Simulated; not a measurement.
# Os2Lu4S8, a composed functional: a self-consistent calculation at fixed positions

Program: an electronic-structure code (development build), plane waves with its own PAW datasets. The cell is a slab in vacuum. It was generated, and needn't be a real material.

## Input

Lengths are in Å, energies in eV and positions fractional. Keys for the starting density, mixing and convergence are left out.

```yaml
crystal:
  lattice:
    - [8.022953, 0.0, 0.0]
    - [4.157125, 6.585496, 0.0]
    - [0.0, 0.0, 22.01972352]
  atoms:
    - { symbol: Os, position: [0.143438, 0.176353, 0.50542679] }
    - { symbol: Os, position: [0.454793, 0.51595, 0.57881493] }
    - { symbol: Lu, position: [0.66882, 0.666065, 0.38601756] }
    - { symbol: Lu, position: [0.168966, 0.658585, 0.39367415] }
    - { symbol: Lu, position: [0.796788, 0.837822, 0.54191406] }
    - { symbol: Lu, position: [0.652197, 0.15644, 0.39248475] }
    - { symbol: S, position: [0.607093, 0.684255, 0.61177319] }
    - { symbol: S, position: [0.478614, 0.007847, 0.4698489] }
    - { symbol: S, position: [0.470568, 0.519239, 0.4672023] }
    - { symbol: S, position: [0.985687, 0.495096, 0.46480359] }
    - { symbol: S, position: [0.134421, 0.679256, 0.61195879] }
    - { symbol: S, position: [0.994138, 0.992278, 0.46808022] }
    - { symbol: S, position: [0.622532, 0.179733, 0.61239358] }
    - { symbol: S, position: [0.108451, 0.19675, 0.61398244] }
kpoints:
  mp_grid: { grid: [3, 3, 1], shift: [0.0, 0.5, 0.0] }
magnetization:
  spin_polarized: false
scf:
  occupations: { method: methfessel_paxton, width: 0.0461 }
  lower_state_search: "off"
hamiltonian:
  pseudopotentials: { kind: paw }
  xc: { exchange: r2scan, correlation: pbe }
efield:
  axis: 3
  dipole_correction: true
basis:
  ecutwfc: 500
```

## Result

- Free energy: -89006.6725 eV per cell, -6357.6195 eV per atom (its zero depends on the PAW datasets)
- Energy extrapolated to zero smearing: -89006.6732 eV per cell
- Valence electrons: 180
- k-points at the start of the run: 5
- Spin: not polarised

Electrons near each atom are the smooth valence density's integral over a sphere (radii in Å: Os 1.40, Lu 1.40, S 1.32). The spheres may overlap, only waves up to 11 Å⁻¹ are summed, and the values aren't ionic charges.

| Atom | Electrons |
|---|---|
| Os 1 | 14.64 |
| Os 2 | 14.62 |
| Lu 3 | 22.56 |
| Lu 4 | 22.65 |
| Lu 5 | 22.68 |
| Lu 6 | 22.58 |
| S 7 | 5.24 |
| S 8 | 5.41 |
| S 9 | 5.36 |
| S 10 | 5.49 |
| S 11 | 5.29 |
| S 12 | 5.36 |
| S 13 | 5.27 |
| S 14 | 4.99 |

Long-wave Fourier components of the smooth valence density, as its integral over the cell times exp(-iG·r), in electrons:

| h k l | d, Å | Re | Im |
|---|---|---|---|
| 0 0 1 | 22.020 | -152 | -21.8 |
| 0 0 2 | 11.010 | 82.8 | 31.2 |
| 0 0 3 | 7.340 | -5.75 | -22.8 |
| 1 1 0 | 6.919 | 0.85 | 28.2 |
| 1 0 0 | 6.784 | -11.6 | 24.0 |
| 1 1 1 | 6.601 | 9.56 | -24.3 |
| 1 1 -1 | 6.601 | -6.07 | -21.6 |
| 0 1 0 | 6.585 | -7.36 | 28.1 |
| 1 0 1 | 6.484 | 15.8 | -15.1 |
| 1 0 -1 | 6.484 | -2.06 | -22.9 |
| 0 1 1 | 6.309 | 11.0 | -18.5 |
| 0 1 -1 | 6.309 | -4.61 | -26.3 |
| 1 1 2 | 5.858 | -19.3 | 12.2 |
| 1 1 -2 | 5.858 | 2.57 | 6.74 |

This state isn't known to be the ground state.
